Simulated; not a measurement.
# K2Mg2F6, PBE: a self-consistent calculation at fixed positions

Program: an electronic-structure code (development build), plane waves with its own PAW datasets. The cell is strained, with displaced atoms. It was generated, and needn't be a real material.

## Input

Lengths are in Å, energies in eV and positions fractional. Keys for the starting density, mixing and convergence are left out.

```yaml
crystal:
  lattice:
    - [8.047532, -0.101397, 0.081128]
    - [-0.050698, 3.843631, -0.026423]
    - [0.040564, -0.026423, 3.797368]
  atoms:
    - { symbol: K, position: [0.259956, 0.484945, 0.495787] }
    - { symbol: K, position: [0.751931, 0.500022, 0.496539] }
    - { symbol: Mg, position: [0.013436, 0.999857, 0.991866] }
    - { symbol: Mg, position: [0.501264, 0.00303, 0.9992] }
    - { symbol: F, position: [0.244702, 0.007127, 0.993012] }
    - { symbol: F, position: [0.752416, 0.016906, 0.995387] }
    - { symbol: F, position: [0.002556, 0.510574, 0.00585] }
    - { symbol: F, position: [0.492601, 0.506465, 0.005168] }
    - { symbol: F, position: [0.003849, 0.007923, 0.502289] }
    - { symbol: F, position: [0.502737, 0.002741, 0.511973] }
kpoints:
  mp_grid: { grid: [3, 5, 5], shift: [0.5, 0.5, 0.5] }
magnetization:
  spin_polarized: false
scf:
  occupations: { method: fermi_dirac }
  lower_state_search: "off"
hamiltonian:
  pseudopotentials: { kind: paw }
  xc: pbe
basis:
  ecutwfc: 420
```

## Result

- Free energy: -11788.6939 eV per cell, -1178.8694 eV per atom (its zero depends on the PAW datasets)
- Energy extrapolated to zero smearing: -11788.6939 eV per cell
- Valence electrons: 80
- k-points at the start of the run: 38
- Spin: not polarised

Electrons near each atom are the smooth valence density's integral over a sphere (radii in Å: K 1.40, Mg 1.40, F 0.96). The spheres may overlap, only waves up to 11 Å⁻¹ are summed, and the values aren't ionic charges.

| Atom | Electrons |
|---|---|
| K 1 | 7.91 |
| K 2 | 7.89 |
| Mg 3 | 10.53 |
| Mg 4 | 10.32 |
| F 5 | 6.79 |
| F 6 | 6.76 |
| F 7 | 6.79 |
| F 8 | 6.79 |
| F 9 | 6.80 |
| F 10 | 6.80 |

Long-wave Fourier components of the smooth valence density, as its integral over the cell times exp(-iG·r), in electrons:

| h k l | d, Å | Re | Im |
|---|---|---|---|
| 1 0 0 | 8.044 | -0.07 | -1.15 |
| 2 0 0 | 4.022 | 15.6 | -0.89 |
| 0 1 0 | 3.842 | 15.6 | -1.40 |
| 0 0 1 | 3.796 | 15.6 | 0.72 |
| 1 -1 0 | 3.502 | 0.72 | -0.43 |
| 1 0 1 | 3.461 | 0.61 | -0.93 |
| 1 1 0 | 3.433 | 0.39 | -0.17 |
| 1 0 -1 | 3.406 | 0.45 | -0.88 |
| 2 -1 0 | 2.814 | 12.5 | -4.31 |
| 2 0 1 | 2.789 | 12.5 | -1.07 |
| 2 1 0 | 2.744 | 12.3 | -1.59 |
| 2 0 -1 | 2.733 | 12.1 | -1.73 |
| 0 1 -1 | 2.719 | 12.2 | -1.39 |
| 0 1 1 | 2.683 | 12.2 | 2.25 |

This state isn't known to be the ground state.
